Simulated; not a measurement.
# Ta2O5, PBE: a self-consistent calculation at fixed positions

Program: an electronic-structure code (development build), plane waves with its own PAW datasets. The cell is strained, with displaced atoms. It was generated, and needn't be a real material.

## Input

Lengths are in Å, energies in eV and positions fractional. Keys for the starting density, mixing and convergence are left out.

```yaml
crystal:
  lattice:
    - [2.67931396, 2.40937696, 9.324e-05]
    - [2.67975058, -2.40986246, -0.00048445]
    - [1.87547353, -0.00085347, -5.70177581]
  atoms:
    - { symbol: Ta, position: [0.21373073, 0.21374016, 0.72152821] }
    - { symbol: Ta, position: [0.79922183, 0.76664486, 0.2593624] }
    - { symbol: O, position: [0.34069979, 0.04729831, 0.04316778] }
    - { symbol: O, position: [0.91070504, 0.6456081, 0.93907418] }
    - { symbol: O, position: [0.74951293, 0.40752911, 0.67278517] }
    - { symbol: O, position: [0.62816019, 0.21683094, 0.30051793] }
    - { symbol: O, position: [0.19121277, 0.789272, 0.47914549] }
kpoints:
  mp_grid: { grid: [5, 5, 3], shift: [0.5, 0.5, 0.5] }
magnetization:
  spin_polarized: false
scf:
  occupations: { method: fermi_dirac }
  lower_state_search: "off"
hamiltonian:
  pseudopotentials: { kind: paw }
  xc: pbe
basis:
  ecutwfc: 420
```

## Result

- Free energy: -22703.1441 eV per cell, -3243.3063 eV per atom (its zero depends on the PAW datasets)
- Energy extrapolated to zero smearing: -22703.1414 eV per cell
- Valence electrons: 56
- k-points at the start of the run: 38
- Spin: not polarised

Electrons near each atom are the smooth valence density's integral over a sphere (radii in Å: Ta 1.40, O 0.95). The spheres may overlap, only waves up to 11 Å⁻¹ are summed, and the values aren't ionic charges.

| Atom | Electrons |
|---|---|
| Ta 1 | 11.52 |
| Ta 2 | 11.86 |
| O 3 | 5.69 |
| O 4 | 5.68 |
| O 5 | 5.88 |
| O 6 | 5.94 |
| O 7 | 5.73 |

Long-wave Fourier components of the smooth valence density, as its integral over the cell times exp(-iG·r), in electrons:

| h k l | d, Å | Re | Im |
|---|---|---|---|
| 0 0 1 | 5.702 | -1.61 | -0.67 |
| 0 1 0 | 3.500 | 2.30 | -0.13 |
| 1 0 0 | 3.500 | 3.84 | 2.21 |
| 0 1 1 | 3.318 | 12.3 | -5.04 |
| 1 0 1 | 3.317 | 10.2 | 4.89 |
| 0 0 2 | 2.851 | -6.47 | -0.47 |
| 1 0 -1 | 2.732 | -7.70 | -3.85 |
| 0 1 -1 | 2.732 | -6.74 | 6.44 |
| 1 1 1 | 2.653 | -1.63 | -2.07 |
| 1 1 0 | 2.545 | -7.74 | -0.88 |
| 0 1 2 | 2.488 | -3.70 | 8.56 |
| 1 0 2 | 2.487 | -1.46 | -7.83 |
| 1 -1 0 | 2.410 | -0.14 | -15.8 |
| 1 1 2 | 2.287 | -3.58 | -0.86 |

This state isn't known to be the ground state.
